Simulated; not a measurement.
# SnHgK2Se4, r2SCAN: a self-consistent calculation at fixed positions

Program: an electronic-structure code (development build), plane waves with its own PAW datasets. The cell is strained, with displaced atoms. It was generated, and needn't be a real material.

## Input

Lengths are in Å, energies in eV and positions fractional. Keys for the starting density, mixing and convergence are left out.

```yaml
crystal:
  lattice:
    - [-4.025805, 3.968091, 3.466069]
    - [4.018154, -3.930887, 3.413996]
    - [3.984054, 3.889136, -3.422878]
  atoms:
    - { symbol: Sn, position: [0.49512, 0.495957, 0.001254] }
    - { symbol: Hg, position: [0.998575, 0.988993, 0.997558] }
    - { symbol: K, position: [0.493101, 0.98372, 0.489072] }
    - { symbol: K, position: [0.994408, 0.487408, 0.503525] }
    - { symbol: Se, position: [0.56353, 0.567066, 0.645678] }
    - { symbol: Se, position: [0.438391, 0.090142, 0.989866] }
    - { symbol: Se, position: [0.904349, 0.904056, 0.337841] }
    - { symbol: Se, position: [0.087437, 0.449202, 0.005259] }
kpoints:
  mp_grid: { grid: [4, 4, 3], shift: [0.0, 0.5, 0.5] }
magnetization:
  spin_polarized: false
scf:
  occupations: { method: fermi_dirac, width: 0.0288 }
  lower_state_search: "off"
hamiltonian:
  pseudopotentials: { kind: paw }
  xc: r2scan
basis:
  ecutwfc: 500
```

## Result

- Free energy: -44870.6949 eV per cell, -5608.8369 eV per atom (its zero depends on the PAW datasets)
- Energy extrapolated to zero smearing: -44870.6949 eV per cell
- Valence electrons: 116
- k-points at the start of the run: 24
- Spin: not polarised

Electrons near each atom are the smooth valence density's integral over a sphere (radii in Å: Sn 1.40, Hg 1.40, K 1.40, Se 1.40). The spheres may overlap, only waves up to 11 Å⁻¹ are summed, and the values aren't ionic charges.

| Atom | Electrons |
|---|---|
| Sn 1 | 12.29 |
| Hg 2 | 18.59 |
| K 3 | 7.83 |
| K 4 | 7.83 |
| Se 5 | 15.06 |
| Se 6 | 15.08 |
| Se 7 | 15.11 |
| Se 8 | 15.03 |

Long-wave Fourier components of the smooth valence density, as its integral over the cell times exp(-iG·r), in electrons:

| h k l | d, Å | Re | Im |
|---|---|---|---|
| 1 -1 0 | 5.636 | 25.2 | -0.66 |
| 0 0 1 | 5.577 | 26.4 | -0.55 |
| 1 0 -1 | 5.222 | 3.98 | 0.09 |
| 0 1 0 | 5.211 | 2.85 | 2.79 |
| 1 0 0 | 5.204 | 3.28 | 0.50 |
| 0 1 -1 | 5.148 | 3.28 | 0.22 |
| 1 -1 -1 | 4.001 | 6.55 | -1.79 |
| 1 -1 1 | 3.928 | 7.96 | -2.76 |
| 1 1 -1 | 3.440 | -12.8 | 4.52 |
| 2 -1 -1 | 3.185 | 5.17 | 31.8 |
| 1 -2 0 | 3.167 | 7.29 | -34.4 |
| 2 -1 0 | 3.162 | 4.27 | 31.7 |
| 0 1 1 | 3.159 | 6.89 | -30.5 |
| 1 0 -2 | 3.151 | 3.62 | -30.3 |

This state isn't known to be the ground state.
